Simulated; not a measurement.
# Bi4Cu2CdS9, LDA +U: a self-consistent calculation at fixed positions

Program: an electronic-structure code (development build), plane waves with its own PAW datasets. The cell is a known structure type with other elements put in, then strained and with its atoms displaced. It was generated, and needn't be a real material.

## Input

Lengths are in Å, energies in eV and positions fractional. Keys for the starting density, mixing and convergence are left out.

```yaml
crystal:
  lattice:
    - [-0.113097, 4.084694, 0.006993]
    - [6.478051, -2.227825, -0.037014]
    - [2.61135, -0.099253, -14.094615]
  atoms:
    - { symbol: Bi, position: [0.784163, 0.480377, 0.880378] }
    - { symbol: Bi, position: [0.249731, 0.487044, 0.14376] }
    - { symbol: Bi, position: [0.296308, 0.662492, 0.568782] }
    - { symbol: Bi, position: [0.608771, 0.263413, 0.425474] }
    - { symbol: Cu, position: [0.048654, 0.060922, 0.691695] }
    - { symbol: Cu, position: [0.950294, 0.942235, 0.332266] }
    - { symbol: Cd, position: [0.033937, 0.971251, 0.018386] }
    - { symbol: S, position: [0.634516, 0.272408, 0.032425] }
    - { symbol: S, position: [0.402207, 0.733066, 0.000566] }
    - { symbol: S, position: [0.00018, 0.173058, 0.854508] }
    - { symbol: S, position: [0.871481, 0.811704, 0.17541] }
    - { symbol: S, position: [0.053695, 0.976052, 0.516731] }
    - { symbol: S, position: [0.662305, 0.418106, 0.599881] }
    - { symbol: S, position: [0.250901, 0.640796, 0.372607] }
    - { symbol: S, position: [0.387365, 0.785597, 0.733495] }
    - { symbol: S, position: [0.573259, 0.17267, 0.255002] }
kpoints:
  mp_grid: { grid: [5, 3, 2], shift: [0.0, 0.0, 0.0] }
magnetization:
  spin_polarized: true
scf:
  occupations: { method: cold, width: 0.2599 }
hamiltonian:
  pseudopotentials: { kind: paw }
  xc: lda
  hubbard:
    projectors: all-electron-ortho-atomic
    sites: [{ species: Cu, l: d, u_eff: 1.79 }]
basis:
  ecutwfc: 420
```

## Result

- Free energy: -77397.6625 eV per cell, -4837.3539 eV per atom (its zero depends on the PAW datasets)
- Energy extrapolated to zero smearing: -77397.6737 eV per cell
- Valence electrons: 172
- k-points at the start of the run: 16
- Spin: collinear, with every site's spin moment under 0.01 μB

Electrons near each atom are the smooth valence density's integral over a sphere (radii in Å: Bi 1.40, Cu 1.40, Cd 1.40, S 1.32). The spheres may overlap, only waves up to 11 Å⁻¹ are summed, and the values aren't ionic charges.

| Atom | Electrons |
|---|---|
| Bi 1 | 12.76 |
| Bi 2 | 12.73 |
| Bi 3 | 12.81 |
| Bi 4 | 12.69 |
| Cu 5 | 18.05 |
| Cu 6 | 18.18 |
| Cd 7 | 18.92 |
| S 8 | 5.38 |
| S 9 | 5.40 |
| S 10 | 5.18 |
| S 11 | 5.23 |
| S 12 | 5.25 |
| S 13 | 5.28 |
| S 14 | 5.06 |
| S 15 | 5.12 |
| S 16 | 5.16 |

Long-wave Fourier components of the smooth valence density, as its integral over the cell times exp(-iG·r), in electrons:

| h k l | d, Å | Re | Im |
|---|---|---|---|
| 0 0 1 | 14.081 | -0.68 | -4.94 |
| 0 0 2 | 7.040 | 11.0 | -2.68 |
| 0 1 0 | 6.301 | 21.9 | 1.43 |
| 0 1 1 | 6.200 | -0.98 | -2.87 |
| 0 1 -1 | 5.388 | -8.38 | 2.44 |
| 0 1 2 | 5.203 | 1.05 | 6.35 |
| 0 0 3 | 4.694 | 27.4 | -6.78 |
| 0 1 -2 | 4.312 | -16.8 | -0.53 |
| 0 1 3 | 4.154 | 40.3 | -11.8 |
| 1 -1 0 | 3.945 | 27.2 | -6.59 |
| 1 -1 -1 | 3.861 | 6.90 | 1.13 |
| 1 0 0 | 3.820 | 33.2 | -5.72 |
| 1 -1 1 | 3.740 | 6.99 | -3.68 |
| 1 0 1 | 3.738 | 12.6 | 6.65 |

This state isn't known to be the ground state.
